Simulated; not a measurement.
# Ba2Ge2Mn2, a composed functional: a self-consistent calculation at fixed positions

Program: an electronic-structure code (development build), plane waves with its own PAW datasets. The cell is a known structure type with other elements put in, then strained and with its atoms displaced. It was generated, and needn't be a real material.

## Input

Lengths are in Å, energies in eV and positions fractional. Keys for the starting density, mixing and convergence are left out.

```yaml
crystal:
  lattice:
    - [4.461643, -0.008509, -0.090448]
    - [-2.238191, 3.986593, 0.132432]
    - [-0.180895, 0.201399, 8.950543]
  atoms:
    - { symbol: Ba, position: [0.014858, 0.018597, 0.998954] }
    - { symbol: Ba, position: [0.020204, 0.006857, 0.484091] }
    - { symbol: Ge, position: [0.366663, 0.687088, 0.775096] }
    - { symbol: Ge, position: [0.665317, 0.32366, 0.247631] }
    - { symbol: Mn, position: [0.329748, 0.668082, 0.258447] }
    - { symbol: Mn, position: [0.658381, 0.349698, 0.772083] }
kpoints:
  mp_grid: { grid: [5, 5, 2], shift: [0.0, 0.0, 0.0] }
magnetization:
  spin_polarized: false
scf:
  occupations: { method: fermi_dirac }
  lower_state_search: "off"
hamiltonian:
  pseudopotentials: { kind: paw }
  xc: { exchange: { rpbe: 0.48, b88: 0.52 }, correlation: vwn5 }
basis:
  ecutwfc: 420
```

## Result

- Free energy: -28601.7612 eV per cell, -4766.9602 eV per atom (its zero depends on the PAW datasets)
- Energy extrapolated to zero smearing: -28601.5239 eV per cell
- Valence electrons: 78
- k-points at the start of the run: 26
- Spin: not polarised

Electrons near each atom are the smooth valence density's integral over a sphere (radii in Å: Ba 1.40, Ge 1.40, Mn 1.40). The spheres may overlap, only waves up to 11 Å⁻¹ are summed, and the values aren't ionic charges.

| Atom | Electrons |
|---|---|
| Ba 1 | 7.45 |
| Ba 2 | 7.43 |
| Ge 3 | 12.98 |
| Ge 4 | 12.99 |
| Mn 5 | 14.31 |
| Mn 6 | 14.29 |

Long-wave Fourier components of the smooth valence density, as its integral over the cell times exp(-iG·r), in electrons:

| h k l | d, Å | Re | Im |
|---|---|---|---|
| 0 0 1 | 8.938 | 3.58 | -1.09 |
| 0 0 2 | 4.469 | -35.7 | 9.35 |
| 0 1 0 | 3.979 | -11.9 | 0.22 |
| 1 -1 0 | 3.894 | -11.2 | -0.59 |
| 1 0 0 | 3.886 | -15.2 | -0.28 |
| 0 1 1 | 3.697 | -1.44 | -1.56 |
| 1 -1 -1 | 3.647 | -2.91 | -3.03 |
| 1 0 -1 | 3.582 | 0.95 | 3.69 |
| 0 1 -1 | 3.577 | -1.26 | -0.03 |
| 1 0 1 | 3.546 | -4.37 | -1.83 |
| 1 -1 1 | 3.498 | 0.89 | 2.69 |
| 0 1 2 | 3.040 | 24.4 | -3.87 |
| 1 -1 -2 | 3.022 | 26.5 | 2.20 |
| 0 0 3 | 2.979 | -7.22 | 0.88 |

This state isn't known to be the ground state.
